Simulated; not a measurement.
# Cl4Os, PBE: a self-consistent calculation at fixed positions

Program: an electronic-structure code (development build), plane waves with its own PAW datasets. The cell is strained, with displaced atoms. It was generated, and needn't be a real material.

## Input

Lengths are in Å, energies in eV and positions fractional. Keys for the starting density, mixing and convergence are left out.

```yaml
crystal:
  lattice:
    - [4.006534, 4.268077, 0.021335]
    - [3.915221, -4.181118, -0.07254]
    - [0.02299, -0.040139, -3.522988]
  atoms:
    - { symbol: Cl, position: [0.226253, 0.833712, 0.604175] }
    - { symbol: Cl, position: [0.802021, 0.194632, 0.476249] }
    - { symbol: Os, position: [0.996974, 0.95828, 0.989509] }
    - { symbol: Cl, position: [0.257016, 0.285091, 0.050169] }
    - { symbol: Cl, position: [0.739647, 0.731483, 0.944729] }
kpoints:
  mp_grid: { grid: [3, 3, 5], shift: [0.0, 0.0, 0.5] }
magnetization:
  spin_polarized: false
scf:
  occupations: { method: fermi_dirac }
  lower_state_search: "off"
hamiltonian:
  pseudopotentials: { kind: paw }
  xc: pbe
basis:
  ecutwfc: 420
```

## Result

- Free energy: -15701.7679 eV per cell, -3140.3536 eV per atom (its zero depends on the PAW datasets)
- Energy extrapolated to zero smearing: -15701.6634 eV per cell
- Valence electrons: 44
- k-points at the start of the run: 23
- Spin: not polarised

Electrons near each atom are the smooth valence density's integral over a sphere (radii in Å: Cl 1.28, Os 1.40). The spheres may overlap, only waves up to 11 Å⁻¹ are summed, and the values aren't ionic charges.

| Atom | Electrons |
|---|---|
| Cl 1 | 6.43 |
| Cl 2 | 6.17 |
| Os 3 | 15.46 |
| Cl 4 | 6.22 |
| Cl 5 | 6.69 |

Long-wave Fourier components of the smooth valence density, as its integral over the cell times exp(-iG·r), in electrons:

| h k l | d, Å | Re | Im |
|---|---|---|---|
| 1 0 0 | 5.842 | 15.5 | -0.08 |
| 0 1 0 | 5.715 | 15.8 | 2.92 |
| 1 -1 0 | 4.223 | 13.4 | -2.18 |
| 1 1 0 | 3.960 | 10.5 | 2.03 |
| 0 0 1 | 3.522 | 10.7 | 2.76 |
| 0 1 1 | 3.032 | 0.32 | 4.87 |
| 1 0 -1 | 3.024 | 6.86 | -1.18 |
| 1 0 1 | 3.009 | 7.48 | 0.30 |
| 0 1 -1 | 2.965 | 9.61 | 1.63 |
| 2 0 0 | 2.921 | -3.62 | 1.20 |
| 0 2 0 | 2.857 | -2.70 | 5.69 |
| 1 -1 -1 | 2.736 | 15.9 | -1.59 |
| 1 -1 1 | 2.675 | 18.8 | -2.40 |
| 2 -1 0 | 2.671 | 3.54 | -1.33 |

This state isn't known to be the ground state.
